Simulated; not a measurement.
# Ce3Tl, PBE: a self-consistent calculation at fixed positions

Program: an electronic-structure code (development build), plane waves with its own PAW datasets. The cell matches entry 1524611 of the Crystallography Open Database, at 0.993 times its volume per atom.

## Input

Lengths are in Å, energies in eV and positions fractional. Keys for the starting density, mixing and convergence are left out.

```yaml
crystal:
  lattice:
    - [4.99852285, 0.0, 0.0]
    - [0.0, 4.99852285, 0.0]
    - [0.0, 0.0, 4.99852285]
  atoms:
    - { symbol: Ce, position: [0.0, 0.5, 0.5] }
    - { symbol: Ce, position: [0.5, 0.0, 0.5] }
    - { symbol: Ce, position: [0.5, 0.5, 0.0] }
    - { symbol: Tl, position: [0.0, 0.0, 0.0] }
kpoints:
  mp_grid: { grid: [4, 4, 4], shift: [0.5, 0.5, 0.5] }
magnetization:
  spin_polarized: true
scf:
  occupations: { method: fermi_dirac }
hamiltonian:
  pseudopotentials: { kind: paw }
  xc: pbe
basis:
  ecutwfc: 420
```

## Result

- Free energy: -31171.5840 eV per cell, -7792.8960 eV per atom (its zero depends on the PAW datasets)
- Energy extrapolated to zero smearing: -31171.3428 eV per cell
- Valence electrons: 49
- k-points at the start of the run: 4
- Spin: collinear
- Total spin moment of the cell: about 3.6 μB

Electrons near each atom are the smooth valence density's integral over a sphere (radii in Å: Ce 1.40, Tl 1.40). The spheres may overlap, only waves up to 11 Å⁻¹ are summed, and the values aren't ionic charges. The spin moments are the program's own, from other spheres that don't overlap.

| Atom | Electrons | Spin moment, μB |
|---|---|---|
| Ce 1 | 9.39 | 1.05 |
| Ce 2 | 9.39 | 1.05 |
| Ce 3 | 9.39 | 1.05 |
| Tl 4 | 11.37 | -0.02 |

Long-wave Fourier components of the smooth valence density, as its integral over the cell times exp(-iG·r), in electrons:

| h k l | d, Å | Re | Im |
|---|---|---|---|
| 0 0 1 | 4.998 | 1.95 | 0.00 |
| 0 1 0 | 4.998 | 1.95 | 0.00 |
| 1 0 0 | 4.998 | 1.95 | 0.00 |
| 0 1 1 | 3.534 | 2.38 | 0.00 |
| 0 1 -1 | 3.534 | 2.38 | 0.00 |
| 1 0 1 | 3.534 | 2.38 | 0.00 |
| 1 0 -1 | 3.534 | 2.38 | 0.00 |
| 1 1 0 | 3.534 | 2.38 | 0.00 |
| 1 -1 0 | 3.534 | 2.38 | 0.00 |
| 1 1 1 | 2.886 | 19.3 | 0.00 |
| 1 1 -1 | 2.886 | 19.3 | 0.00 |
| 1 -1 1 | 2.886 | 19.3 | 0.00 |
| 1 -1 -1 | 2.886 | 19.3 | 0.00 |
| 0 0 2 | 2.499 | 14.9 | 0.00 |

This state isn't known to be the ground state. An open f shell has many self-consistent states, and a run often ends in a higher one.
